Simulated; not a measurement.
# CsAlV2O8, PBE: a self-consistent calculation at fixed positions

Program: an electronic-structure code (development build), plane waves with its own PAW datasets. The cell is a known structure type with other elements put in, then strained and with its atoms displaced. It was generated, and needn't be a real material.

## Input

Lengths are in Å, energies in eV and positions fractional. Keys for the starting density, mixing and convergence are left out.

```yaml
crystal:
  lattice:
    - [5.747374, 0.06181, 0.021291]
    - [-2.820158, 4.863658, -0.025122]
    - [0.030827, -0.024202, 8.15852]
  atoms:
    - { symbol: Cs, position: [0.998109, 0.99709, 0.993139] }
    - { symbol: Al, position: [0.003579, 0.004054, 0.502354] }
    - { symbol: V, position: [0.329358, 0.663903, 0.708622] }
    - { symbol: V, position: [0.659595, 0.337817, 0.291676] }
    - { symbol: O, position: [0.338264, 0.671405, 0.916443] }
    - { symbol: O, position: [0.670171, 0.332217, 0.082635] }
    - { symbol: O, position: [0.154128, 0.313099, 0.636222] }
    - { symbol: O, position: [0.680952, 0.842341, 0.63743] }
    - { symbol: O, position: [0.161994, 0.837301, 0.638991] }
    - { symbol: O, position: [0.313998, 0.15242, 0.361378] }
    - { symbol: O, position: [0.841096, 0.684857, 0.360241] }
    - { symbol: O, position: [0.844122, 0.162092, 0.361725] }
kpoints:
  mp_grid: { grid: [4, 4, 3], shift: [0.0, 0.0, 0.5] }
magnetization:
  spin_polarized: false
scf:
  occupations: { method: fermi_dirac }
  lower_state_search: "off"
hamiltonian:
  pseudopotentials: { kind: paw }
  xc: pbe
basis:
  ecutwfc: 420
```

## Result

- Free energy: -16577.9259 eV per cell, -1381.4938 eV per atom (its zero depends on the PAW datasets)
- Energy extrapolated to zero smearing: -16577.7715 eV per cell
- Valence electrons: 86
- k-points at the start of the run: 26
- Spin: not polarised

Electrons near each atom are the smooth valence density's integral over a sphere (radii in Å: Cs 1.40, Al 1.40, V 1.40, O 0.95). The spheres may overlap, only waves up to 11 Å⁻¹ are summed, and the values aren't ionic charges.

| Atom | Electrons |
|---|---|
| Cs 1 | 6.69 |
| Al 2 | 3.36 |
| V 3 | 13.91 |
| V 4 | 13.78 |
| O 5 | 5.57 |
| O 6 | 5.56 |
| O 7 | 5.64 |
| O 8 | 5.58 |
| O 9 | 5.63 |
| O 10 | 5.61 |
| O 11 | 5.62 |
| O 12 | 5.56 |

Long-wave Fourier components of the smooth valence density, as its integral over the cell times exp(-iG·r), in electrons:

| h k l | d, Å | Re | Im |
|---|---|---|---|
| 0 0 1 | 8.158 | -13.3 | 0.30 |
| 1 0 0 | 5.003 | -1.41 | -0.31 |
| 1 -1 0 | 4.909 | -1.33 | -0.19 |
| 0 1 0 | 4.894 | -1.48 | 0.27 |
| 1 0 1 | 4.272 | 24.3 | 0.89 |
| 1 0 -1 | 4.258 | -29.7 | -0.10 |
| 1 -1 1 | 4.224 | -30.2 | -0.73 |
| 0 1 -1 | 4.208 | 24.3 | -0.12 |
| 1 -1 -1 | 4.189 | 24.7 | 0.57 |
| 0 1 1 | 4.185 | -29.3 | 0.49 |
| 0 0 2 | 4.079 | -10.9 | 0.39 |
| 1 0 2 | 3.167 | 0.57 | 0.28 |
| 1 0 -2 | 3.156 | 15.0 | 0.41 |
| 1 -1 2 | 3.152 | 15.0 | 1.35 |

This state isn't known to be the ground state.
